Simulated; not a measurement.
# Cr8Ta4, PBEsol with spin-orbit coupling: a self-consistent calculation at fixed positions

Program: an electronic-structure code (development build), plane waves with its own PAW datasets. The cell is a crystal's, with a point defect. It was generated, and needn't be a real material.

## Input

Lengths are in Å, energies in eV and positions fractional. Keys for the starting density, mixing and convergence are left out.

```yaml
crystal:
  lattice:
    - [4.900353, -0.020283, -0.013065]
    - [-2.467742, 4.247435, 0.055772]
    - [-0.021386, 0.093073, 7.98298]
  atoms:
    - { symbol: Cr, position: [0.81578, 0.639057, 0.244953] }
    - { symbol: Cr, position: [0.137321, 0.813253, 0.765954] }
    - { symbol: Cr, position: [0.319902, 0.169281, 0.242872] }
    - { symbol: Ta, position: [0.185218, 0.346873, 0.74473] }
    - { symbol: Cr, position: [0.864083, 0.171162, 0.243391] }
    - { symbol: Cr, position: [0.652675, 0.828488, 0.759794] }
    - { symbol: Ta, position: [0.312232, 0.665326, 0.055743] }
    - { symbol: Cr, position: [0.66193, 0.332669, 0.553819] }
    - { symbol: Ta, position: [0.334034, 0.658938, 0.42788] }
    - { symbol: Ta, position: [0.671713, 0.32335, 0.927662] }
    - { symbol: Cr, position: [0.987318, 0.988096, 0.976872] }
    - { symbol: Cr, position: [0.96982, 0.981285, 0.507626] }
kpoints:
  mp_grid: { grid: [4, 4, 3], shift: [0.0, 0.5, 0.0] }
magnetization:
  noncollinear: true
  spin_orbit: true
scf:
  occupations: { method: fermi_dirac, width: 0.0225 }
hamiltonian:
  pseudopotentials: { kind: paw_fr }
  xc: pbesol
basis:
  ecutwfc: 420
```

## Result

- Free energy: -66106.5145 eV per cell, -5508.8762 eV per atom (its zero depends on the PAW datasets)
- Energy extrapolated to zero smearing: -66106.5013 eV per cell
- Valence electrons: 164
- k-points at the start of the run: 24
- Spin: spinor wavefunctions, with every site's spin moment under 0.01 μB

Electrons near each atom are the smooth valence density's integral over a sphere (radii in Å: Cr 1.40, Ta 1.40). The spheres may overlap, only waves up to 11 Å⁻¹ are summed, and the values aren't ionic charges.

| Atom | Electrons |
|---|---|
| Cr 1 | 13.88 |
| Cr 2 | 14.30 |
| Cr 3 | 13.93 |
| Ta 4 | 12.03 |
| Cr 5 | 13.98 |
| Cr 6 | 14.32 |
| Ta 7 | 11.34 |
| Cr 8 | 13.29 |
| Ta 9 | 11.18 |
| Ta 10 | 11.37 |
| Cr 11 | 14.33 |
| Cr 12 | 13.87 |

Long-wave Fourier components of the smooth valence density, as its integral over the cell times exp(-iG·r), in electrons:

| h k l | d, Å | Re | Im |
|---|---|---|---|
| 0 0 1 | 7.981 | 1.76 | 1.41 |
| 1 -1 0 | 4.257 | 14.9 | -2.11 |
| 0 1 0 | 4.236 | 11.5 | 1.44 |
| 1 0 0 | 4.227 | 15.8 | 5.41 |
| 0 0 2 | 3.991 | -16.0 | 3.71 |
| 1 -1 -1 | 3.782 | 2.91 | 2.02 |
| 0 1 1 | 3.778 | -8.59 | 6.51 |
| 1 0 1 | 3.746 | 6.09 | -5.15 |
| 1 -1 1 | 3.731 | -4.76 | -0.45 |
| 1 0 -1 | 3.724 | 0.11 | -2.49 |
| 0 1 -1 | 3.706 | 14.3 | 0.26 |
| 0 1 2 | 2.939 | -4.34 | 0.28 |
| 1 -1 -2 | 2.935 | -0.50 | -0.72 |
| 1 0 2 | 2.912 | 0.86 | 3.84 |

A later search on this cell and these settings reached a lower state, so the state above isn't the ground state.
